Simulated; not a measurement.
# Cr2H2B, PBE: a self-consistent calculation at fixed positions

Program: an electronic-structure code (development build), plane waves with its own PAW datasets. The cell is a crystal's, with a point defect. It was generated, and needn't be a real material.

## Input

Lengths are in Å, energies in eV and positions fractional. Keys for the starting density, mixing and convergence are left out.

```yaml
crystal:
  lattice:
    - [-4.228293, 2.050187, 2.116532]
    - [2.113218, -0.01781, 2.132484]
    - [2.125305, 2.102401, -0.029897]
  atoms:
    - { symbol: Cr, position: [0.992257, 0.993878, 0.039731] }
    - { symbol: Cr, position: [0.52021, 0.518792, 0.470758] }
    - { symbol: H, position: [0.245736, 0.698025, 0.767917] }
    - { symbol: H, position: [0.757952, 0.232403, 0.214013] }
    - { symbol: B, position: [0.917894, 0.586622, 0.631083] }
kpoints:
  mp_grid: { grid: [4, 7, 7], shift: [0.0, 0.5, 0.0] }
magnetization:
  spin_polarized: false
scf:
  occupations: { method: gaussian, width: 0.0165 }
  lower_state_search: "off"
hamiltonian:
  pseudopotentials: { kind: paw }
  xc: pbe
basis:
  ecutwfc: 420
```

## Result

- Free energy: -6937.7780 eV per cell, -1387.5556 eV per atom (its zero depends on the PAW datasets)
- Energy extrapolated to zero smearing: -6937.7775 eV per cell
- Valence electrons: 33
- k-points at the start of the run: 99
- Spin: not polarised

Electrons near each atom are the smooth valence density's integral over a sphere (radii in Å: Cr 1.40, H 0.66, B 1.15). The spheres may overlap, only waves up to 11 Å⁻¹ are summed, and the values aren't ionic charges.

| Atom | Electrons |
|---|---|
| Cr 1 | 14.76 |
| Cr 2 | 13.48 |
| H 3 | 0.62 |
| H 4 | 0.62 |
| B 5 | 4.42 |

Long-wave Fourier components of the smooth valence density, as its integral over the cell times exp(-iG·r), in electrons:

| h k l | d, Å | Re | Im |
|---|---|---|---|
| 1 0 0 | 4.836 | 2.16 | 3.24 |
| 0 1 0 | 2.582 | -0.98 | 1.91 |
| 0 0 1 | 2.555 | -0.65 | -2.74 |
| 1 -1 -1 | 2.550 | -0.45 | 4.97 |
| 1 0 -1 | 2.472 | 14.2 | -1.03 |
| 1 -1 0 | 2.453 | 14.6 | -0.64 |
| 0 1 1 | 2.426 | 15.1 | -2.48 |
| 2 0 0 | 2.418 | 15.2 | -0.32 |
| 1 1 0 | 2.135 | 13.9 | -0.90 |
| 2 -1 -1 | 2.117 | 13.6 | 0.25 |
| 1 0 1 | 2.093 | 13.8 | -0.77 |
| 2 0 -1 | 1.963 | 0.23 | 4.48 |
| 2 -1 0 | 1.932 | 0.13 | 0.78 |
| 1 1 1 | 1.919 | 0.44 | -0.94 |

This state isn't known to be the ground state.
